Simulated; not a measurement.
# OsMgBa2O6, PBEsol +U: a self-consistent calculation at fixed positions

Program: an electronic-structure code (development build), plane waves with its own PAW datasets. The cell is a known structure type with other elements put in, at an estimated volume. It was generated, and needn't be a real material.

## Input

Lengths are in Å, energies in eV and positions fractional. Keys for the starting density, mixing and convergence are left out.

```yaml
crystal:
  lattice:
    - [0.0, 4.01665442, 4.01665442]
    - [4.01665442, 0.0, 4.01665442]
    - [4.01665442, 4.01665442, 0.0]
  atoms:
    - { symbol: Os, position: [0.0, 0.0, 0.0], spin: -3.25 }
    - { symbol: Mg, position: [0.5, 0.5, 0.5], spin: 0.6 }
    - { symbol: Ba, position: [0.25, 0.25, 0.25], spin: 0.6 }
    - { symbol: Ba, position: [0.75, 0.75, 0.75], spin: 0.6 }
    - { symbol: O, position: [0.761411586, 0.238588414, 0.238588414], spin: 0.6 }
    - { symbol: O, position: [0.238588414, 0.761411586, 0.761411586], spin: 0.6 }
    - { symbol: O, position: [0.238588414, 0.761411586, 0.238588414], spin: 0.6 }
    - { symbol: O, position: [0.761411586, 0.238588414, 0.761411586], spin: 0.6 }
    - { symbol: O, position: [0.238588414, 0.238588414, 0.761411586], spin: 0.6 }
    - { symbol: O, position: [0.761411586, 0.761411586, 0.238588414], spin: 0.6 }
kpoints:
  mp_grid: { grid: [4, 4, 4], shift: [0.0, 0.0, 0.0] }
magnetization:
  spin_polarized: true
scf:
  occupations: { method: fermi_dirac, width: 0.0423 }
  lower_state_search: "off"
hamiltonian:
  pseudopotentials: { kind: paw }
  xc: pbesol
  hubbard:
    projectors: all-electron-ortho-atomic
    sites: [{ species: Os, l: d, u_eff: 2.51 }]
basis:
  ecutwfc: 420
```

## Result

- Free energy: -28258.5290 eV per cell, -2825.8529 eV per atom (its zero depends on the PAW datasets)
- Valence electrons: 82
- Spin: collinear
- Total spin moment of the cell: about -2.0 μB

Electrons near each atom are the smooth valence density's integral over a sphere (radii in Å: Os 1.40, Mg 1.40, Ba 1.40, O 0.95). The spheres may overlap, only waves up to 11 Å⁻¹ are summed, and the values aren't ionic charges. The spin moments are the program's own, from other spheres that don't overlap.

| Atom | Electrons | Spin moment, μB |
|---|---|---|
| Os 1 | 15.91 | -0.88 |
| Mg 2 | 9.56 | 0.00 |
| Ba 3 | 7.42 | -0.01 |
| Ba 4 | 7.42 | -0.01 |
| O 5 | 5.71 | -0.07 |
| O 6 | 5.71 | -0.07 |
| O 7 | 5.71 | -0.07 |
| O 8 | 5.71 | -0.07 |
| O 9 | 5.71 | -0.07 |
| O 10 | 5.71 | -0.07 |

Eigenvalues of the Hubbard occupation matrices (spin up; spin down):

- Os 1 5d: 0.44 0.44 0.44 0.45 0.45; 0.47 0.47 0.86 0.86 0.86

Long-wave Fourier components of the smooth valence density, as its integral over the cell times exp(-iG·r), in electrons:

| h k l | d, Å | Re | Im |
|---|---|---|---|
| 0 0 1 | 4.638 | 6.07 | 0.00 |
| 0 1 0 | 4.638 | 6.07 | 0.00 |
| 1 0 0 | 4.638 | 6.07 | 0.00 |
| 1 1 1 | 4.638 | 6.07 | 0.00 |
| 0 1 1 | 4.017 | 18.9 | 0.00 |
| 1 0 1 | 4.017 | 18.9 | 0.00 |
| 1 1 0 | 4.017 | 18.9 | 0.00 |
| 0 1 -1 | 2.840 | 12.9 | 0.00 |
| 1 0 -1 | 2.840 | 12.9 | 0.00 |
| 1 1 2 | 2.840 | 12.9 | 0.00 |
| 1 2 1 | 2.840 | 12.9 | 0.00 |
| 1 -1 0 | 2.840 | 12.9 | 0.00 |
| 2 1 1 | 2.840 | 12.9 | 0.00 |
| 0 1 2 | 2.422 | -0.06 | 0.00 |

This state isn't known to be the ground state.
